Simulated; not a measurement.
# Pb2Pd4Y2, r2SCAN: a self-consistent calculation at fixed positions

Program: an electronic-structure code (development build), plane waves with its own PAW datasets. The cell is strained, with displaced atoms. It was generated, and needn't be a real material.

## Input

Lengths are in Å, energies in eV and positions fractional. Keys for the starting density, mixing and convergence are left out.

```yaml
crystal:
  lattice:
    - [-3.388885, -0.063212, 3.389193]
    - [3.356585, 0.02231, 3.356893]
    - [0.085522, 6.739594, -0.040902]
  atoms:
    - { symbol: Pb, position: [0.993641, 0.010522, 0.997143] }
    - { symbol: Pb, position: [0.508317, 0.490799, 0.505112] }
    - { symbol: Pd, position: [0.011657, 0.510637, 0.240212] }
    - { symbol: Pd, position: [0.502123, 0.023336, 0.758811] }
    - { symbol: Pd, position: [0.000271, 0.494111, 0.742304] }
    - { symbol: Pd, position: [0.514929, 0.995062, 0.250842] }
    - { symbol: "Y", position: [0.99158, 0.986907, 0.488023] }
    - { symbol: "Y", position: [0.520758, 0.524358, 0.008586] }
kpoints:
  mp_grid: { grid: [4, 4, 3], shift: [0.0, 0.5, 0.5] }
magnetization:
  spin_polarized: false
scf:
  occupations: { method: gaussian, width: 0.0617 }
  lower_state_search: "off"
hamiltonian:
  pseudopotentials: { kind: paw }
  xc: r2scan
basis:
  ecutwfc: 500
```

## Result

- Free energy: -59509.8245 eV per cell, -7438.7281 eV per atom (its zero depends on the PAW datasets)
- Energy extrapolated to zero smearing: -59509.8200 eV per cell
- Valence electrons: 122
- k-points at the start of the run: 24
- Spin: not polarised

Electrons near each atom are the smooth valence density's integral over a sphere (radii in Å: Pb 1.40, Pd 1.40, Y 1.40). The spheres may overlap, only waves up to 11 Å⁻¹ are summed, and the values aren't ionic charges.

| Atom | Electrons |
|---|---|
| Pb 1 | 12.21 |
| Pb 2 | 12.20 |
| Pd 3 | 17.42 |
| Pd 4 | 17.39 |
| Pd 5 | 17.38 |
| Pd 6 | 17.42 |
| Y 7 | 8.95 |
| Y 8 | 8.97 |

Long-wave Fourier components of the smooth valence density, as the integral over the cell of the density times exp(-iG·r), in electrons:

| h k l | d, Å | Re | Im |
|---|---|---|---|
| 0 0 1 | 6.738 | 1.06 | -0.59 |
| 1 0 0 | 4.792 | 0.08 | 2.92 |
| 0 1 0 | 4.747 | -0.07 | -0.75 |
| 1 0 -1 | 3.954 | 4.73 | 0.62 |
| 0 1 1 | 3.898 | 9.94 | -0.11 |
| 0 1 -1 | 3.864 | 1.89 | 0.83 |
| 1 0 1 | 3.857 | 5.05 | 0.07 |
| 1 1 0 | 3.373 | -22.3 | 3.13 |
| 1 -1 0 | 3.372 | -22.2 | 0.40 |
| 0 0 2 | 3.369 | -22.2 | -1.24 |
| 1 -1 -1 | 3.046 | -3.41 | 2.08 |
| 1 1 -1 | 3.030 | -1.79 | -1.95 |
| 1 1 1 | 3.002 | 0.02 | -2.45 |
| 1 -1 1 | 2.985 | 1.93 | 1.47 |

This state isn't known to be the ground state.
